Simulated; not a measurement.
# LaSc, r2SCAN with spin-orbit coupling: a self-consistent calculation at fixed positions

Program: an electronic-structure code (development build), plane waves with its own PAW datasets. The cell is a known structure type with other elements put in, at an estimated volume. It was generated, and needn't be a real material.

## Input

Lengths are in Å, energies in eV and positions fractional. Keys for the starting density, mixing and convergence are left out.

```yaml
crystal:
  lattice:
    - [0.0, 3.060859, 3.060859]
    - [3.060859, 0.0, 3.060859]
    - [3.060859, 3.060859, 0.0]
  atoms:
    - { symbol: La, position: [0.0, 0.0, 0.0] }
    - { symbol: Sc, position: [0.5, 0.5, 0.5] }
kpoints:
  mp_grid: { grid: [5, 5, 5], shift: [0.0, 0.0, 0.0] }
magnetization:
  noncollinear: true
  spin_orbit: true
scf:
  occupations: { method: fermi_dirac }
hamiltonian:
  pseudopotentials: { kind: paw_fr }
  xc: r2scan
basis:
  ecutwfc: 500
```

## Result

- Free energy: -8389.0088 eV per cell, -4194.5044 eV per atom (its zero depends on the PAW datasets)
- Energy extrapolated to zero smearing: -8388.9550 eV per cell
- Valence electrons: 22
- k-points at the start of the run: 10
- Spin: spinor wavefunctions, with every site's spin moment under 0.01 μB

Electrons near each atom are the smooth valence density's integral over a sphere (radii in Å: La 1.40, Sc 1.40). The spheres may overlap, only waves up to 11 Å⁻¹ are summed, and the values aren't ionic charges.

| Atom | Electrons |
|---|---|
| La 1 | 8.40 |
| Sc 2 | 9.63 |

Long-wave Fourier components of the smooth valence density, as its integral over the cell times exp(-iG·r), in electrons:

| h k l | d, Å | Re | Im |
|---|---|---|---|
| 0 0 1 | 3.534 | -2.03 | 0.00 |
| 0 1 0 | 3.534 | -2.03 | 0.00 |
| 1 0 0 | 3.534 | -2.03 | 0.00 |
| 1 1 1 | 3.534 | -2.03 | 0.00 |
| 0 1 1 | 3.061 | 10.4 | 0.00 |
| 1 0 1 | 3.061 | 10.4 | 0.00 |
| 1 1 0 | 3.061 | 10.4 | 0.00 |
| 0 1 -1 | 2.164 | 6.45 | 0.00 |
| 1 0 -1 | 2.164 | 6.45 | 0.00 |
| 1 1 2 | 2.164 | 6.45 | 0.00 |
| 1 2 1 | 2.164 | 6.45 | 0.00 |
| 1 -1 0 | 2.164 | 6.45 | 0.00 |
| 2 1 1 | 2.164 | 6.45 | 0.00 |
| 0 1 2 | 1.846 | -2.72 | 0.00 |

A later search on this cell and these settings reached a lower state, so the state above isn't the ground state.
